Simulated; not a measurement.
# NbF6Rb2, a composed functional: a self-consistent calculation at fixed positions

Program: an electronic-structure code (development build), plane waves with its own PAW datasets. The cell is strained, with displaced atoms. It was generated, and needn't be a real material.

## Input

Lengths are in Å, energies in eV and positions fractional. Keys for the starting density, mixing and convergence are left out.

```yaml
crystal:
  lattice:
    - [3.020405, 5.24292, -0.018464]
    - [-3.046327, 5.257886, -0.037723]
    - [0.015229, -0.025652, 4.789326]
  atoms:
    - { symbol: Nb, position: [0.993106, 0.011657, 0.990771] }
    - { symbol: F, position: [0.158675, 0.679408, 0.202579] }
    - { symbol: F, position: [0.152648, 0.158825, 0.193088] }
    - { symbol: F, position: [0.685746, 0.157207, 0.224908] }
    - { symbol: F, position: [0.850918, 0.309736, 0.793864] }
    - { symbol: F, position: [0.325759, 0.830185, 0.80472] }
    - { symbol: F, position: [0.837985, 0.847532, 0.800163] }
    - { symbol: Rb, position: [0.331057, 0.349419, 0.68225] }
    - { symbol: Rb, position: [0.677582, 0.670904, 0.3224] }
kpoints:
  mp_grid: { grid: [4, 4, 4], shift: [0.0, 0.0, 0.5] }
magnetization:
  spin_polarized: false
scf:
  occupations: { method: fermi_dirac }
  lower_state_search: "off"
hamiltonian:
  pseudopotentials: { kind: paw }
  xc: { exchange: r2scan, correlation: pbe }
basis:
  ecutwfc: 500
```

## Result

- Free energy: -15988.0317 eV per cell, -1776.4480 eV per atom (its zero depends on the PAW datasets)
- Energy extrapolated to zero smearing: -15987.9396 eV per cell
- Valence electrons: 73
- k-points at the start of the run: 32
- Spin: not polarised

Electrons near each atom are the smooth valence density's integral over a sphere (radii in Å: Nb 1.40, F 0.96, Rb 1.40). The spheres may overlap, only waves up to 11 Å⁻¹ are summed, and the values aren't ionic charges.

| Atom | Electrons |
|---|---|
| Nb 1 | 12.39 |
| F 2 | 6.78 |
| F 3 | 6.83 |
| F 4 | 6.79 |
| F 5 | 6.84 |
| F 6 | 6.79 |
| F 7 | 6.81 |
| Rb 8 | 7.46 |
| Rb 9 | 7.46 |

Long-wave Fourier components of the smooth valence density, as its integral over the cell times exp(-iG·r), in electrons:

| h k l | d, Å | Re | Im |
|---|---|---|---|
| 0 1 0 | 5.264 | 11.7 | -0.25 |
| 1 1 0 | 5.250 | 12.4 | 0.38 |
| 1 0 0 | 5.242 | 12.8 | 0.73 |
| 0 0 1 | 4.789 | 15.1 | 0.39 |
| 0 1 -1 | 3.562 | 13.2 | -0.01 |
| 1 1 -1 | 3.557 | 10.6 | -2.23 |
| 1 0 1 | 3.536 | 12.0 | -1.09 |
| 1 0 -1 | 3.535 | 12.7 | -1.07 |
| 0 1 1 | 3.523 | 11.2 | 0.00 |
| 1 1 1 | 3.519 | 12.8 | -0.40 |
| 1 2 0 | 3.038 | 4.38 | -1.84 |
| 1 -1 0 | 3.033 | 4.34 | 3.20 |
| 2 1 0 | 3.025 | 4.36 | -1.26 |
| 0 2 0 | 2.632 | -12.8 | -1.20 |

This state isn't known to be the ground state.
